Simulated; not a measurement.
# CoN6C6H3, r2SCAN: a self-consistent calculation at fixed positions

Program: an electronic-structure code (development build), plane waves with its own PAW datasets. The cell is strained, with displaced atoms. It was generated, and needn't be a real material.

## Input

Lengths are in Å, energies in eV and positions fractional. Keys for the starting density, mixing and convergence are left out.

```yaml
crystal:
  lattice:
    - [6.170559, -0.151223, -0.033938]
    - [-3.216243, 5.529757, 0.000728]
    - [-0.03027, -0.016727, 5.637679]
  atoms:
    - { symbol: Co, position: [0.007754, 0.005029, 0.989753] }
    - { symbol: "N", position: [0.37751, 0.998467, 0.318585] }
    - { symbol: "N", position: [0.00253, 0.379221, 0.317813] }
    - { symbol: "N", position: [0.623335, 0.621159, 0.319554] }
    - { symbol: "N", position: [0.001772, 0.616806, 0.681463] }
    - { symbol: "N", position: [0.622857, 0.99667, 0.676791] }
    - { symbol: "N", position: [0.377103, 0.381181, 0.681195] }
    - { symbol: C, position: [0.247176, 0.003531, 0.191148] }
    - { symbol: C, position: [0.995947, 0.235489, 0.193635] }
    - { symbol: C, position: [0.759085, 0.763604, 0.198043] }
    - { symbol: C, position: [0.995783, 0.762129, 0.809703] }
    - { symbol: C, position: [0.764203, 0.011914, 0.804782] }
    - { symbol: C, position: [0.238732, 0.237023, 0.806733] }
    - { symbol: H, position: [0.505014, 0.994302, 0.499622] }
    - { symbol: H, position: [0.998674, 0.502486, 0.504027] }
    - { symbol: H, position: [0.504434, 0.50471, 0.497533] }
kpoints:
  mp_grid: { grid: [4, 4, 3], shift: [0.0, 0.5, 0.0] }
magnetization:
  spin_polarized: false
scf:
  occupations: { method: gaussian, width: 0.2096 }
  lower_state_search: "off"
hamiltonian:
  pseudopotentials: { kind: paw }
  xc: r2scan
basis:
  ecutwfc: 500
```

## Result

- Free energy: -8992.4138 eV per cell, -562.0259 eV per atom (its zero depends on the PAW datasets)
- Energy extrapolated to zero smearing: -8992.4138 eV per cell
- Valence electrons: 74
- k-points at the start of the run: 24
- Spin: not polarised

Electrons near each atom are the smooth valence density's integral over a sphere (radii in Å: Co 1.39, N 1.02, C 1.06, H 0.66). The spheres may overlap, only waves up to 11 Å⁻¹ are summed, and the values aren't ionic charges.

| Atom | Electrons |
|---|---|
| Co 1 | 18.77 |
| N 2 | 5.61 |
| N 3 | 5.45 |
| N 4 | 5.58 |
| N 5 | 5.36 |
| N 6 | 5.62 |
| N 7 | 5.51 |
| C 8 | 4.97 |
| C 9 | 4.71 |
| C 10 | 4.86 |
| C 11 | 4.54 |
| C 12 | 4.97 |
| C 13 | 4.89 |
| H 14 | 0.74 |
| H 15 | 0.71 |
| H 16 | 0.72 |

Long-wave Fourier components of the smooth valence density, as the integral over the cell of the density times exp(-iG·r), in electrons:

| h k l | d, Å | Re | Im |
|---|---|---|---|
| 0 0 1 | 5.637 | 8.64 | 0.92 |
| 1 -1 0 | 5.481 | 17.9 | 0.17 |
| 0 1 0 | 5.449 | 18.1 | -0.66 |
| 1 0 0 | 5.258 | 17.8 | -0.68 |
| 1 -1 -1 | 3.943 | 18.5 | -1.47 |
| 0 1 -1 | 3.930 | 18.2 | -1.38 |
| 1 -1 1 | 3.917 | 18.1 | 0.37 |
| 0 1 1 | 3.906 | 18.6 | 0.03 |
| 1 0 -1 | 3.869 | 18.3 | -1.99 |
| 1 0 1 | 3.821 | 18.3 | 0.26 |
| 1 -2 0 | 3.199 | -1.45 | 0.25 |
| 2 -1 0 | 3.082 | -1.48 | -0.56 |
| 1 1 0 | 3.065 | -1.32 | -1.20 |
| 0 0 2 | 2.819 | -8.42 | 1.51 |

This state isn't known to be the ground state. Spin polarisation was switched off, and a magnetic state may lie much lower.
